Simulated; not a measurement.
# Se4Al2Zn, a composed functional: a self-consistent calculation at fixed positions

Program: an electronic-structure code (development build), plane waves with its own PAW datasets. The cell is a known structure type with other elements put in, at an estimated volume. It was generated, and needn't be a real material.

## Input

Lengths are in Å, energies in eV and positions fractional. Keys for the starting density, mixing and convergence are left out.

```yaml
crystal:
  lattice:
    - [0.0, 5.711315, 0.0]
    - [5.711315, 0.0, 0.0]
    - [2.855657, 2.855657, -5.306842]
  atoms:
    - { symbol: Se, position: [0.405, 0.405, 0.73] }
    - { symbol: Se, position: [0.595, 0.135, 0.27] }
    - { symbol: Se, position: [0.865, 0.865, 0.73] }
    - { symbol: Se, position: [0.135, 0.595, 0.27] }
    - { symbol: Al, position: [0.75, 0.25, 0.5] }
    - { symbol: Al, position: [0.5, 0.5, 0.0] }
    - { symbol: Zn, position: [0.0, 0.0, 0.0] }
kpoints:
  mp_grid: { grid: [4, 4, 4], shift: [0.0, 0.0, 0.5] }
magnetization:
  spin_polarized: false
scf:
  occupations: { method: fermi_dirac }
  lower_state_search: "off"
hamiltonian:
  pseudopotentials: { kind: paw }
  xc: { exchange: r2scan, correlation: pbe }
total_charge: -2
basis:
  ecutwfc: 500
```

## Result

- Free energy: -26306.2811 eV per cell, -3758.0402 eV per atom (its zero depends on the PAW datasets)
- Energy extrapolated to zero smearing: -26306.2318 eV per cell
- Valence electrons: 84
- k-points at the start of the run: 12
- Spin: not polarised

Electrons near each atom are the smooth valence density's integral over a sphere (radii in Å: Se 1.40, Al 1.40, Zn 1.40). The spheres may overlap, only waves up to 11 Å⁻¹ are summed, and the values aren't ionic charges.

| Atom | Electrons |
|---|---|
| Se 1 | 15.36 |
| Se 2 | 15.36 |
| Se 3 | 15.36 |
| Se 4 | 15.36 |
| Al 5 | 2.43 |
| Al 6 | 2.53 |
| Zn 7 | 11.35 |

Long-wave Fourier components of the smooth valence density, as its integral over the cell times exp(-iG·r), in electrons:

| h k l | d, Å | Re | Im |
|---|---|---|---|
| 0 0 1 | 5.307 | 3.47 | 0.00 |
| 0 1 0 | 5.029 | 4.23 | -1.55 |
| 1 0 0 | 5.029 | 4.23 | 1.55 |
| 0 1 1 | 5.029 | 4.23 | 1.55 |
| 1 0 1 | 5.029 | 4.23 | -1.55 |
| 1 -1 0 | 4.038 | 10.6 | 0.00 |
| 1 1 1 | 4.038 | 10.6 | 0.00 |
| 1 1 0 | 3.214 | 9.87 | 44.6 |
| 1 -1 1 | 3.214 | 9.87 | 44.6 |
| 1 -1 -1 | 3.214 | 9.87 | -44.6 |
| 1 1 2 | 3.214 | 9.87 | -44.6 |
| 0 1 2 | 3.008 | 12.6 | -0.33 |
| 0 1 -1 | 3.008 | 12.6 | 0.33 |
| 1 0 2 | 3.008 | 12.6 | 0.33 |

This state isn't known to be the ground state.
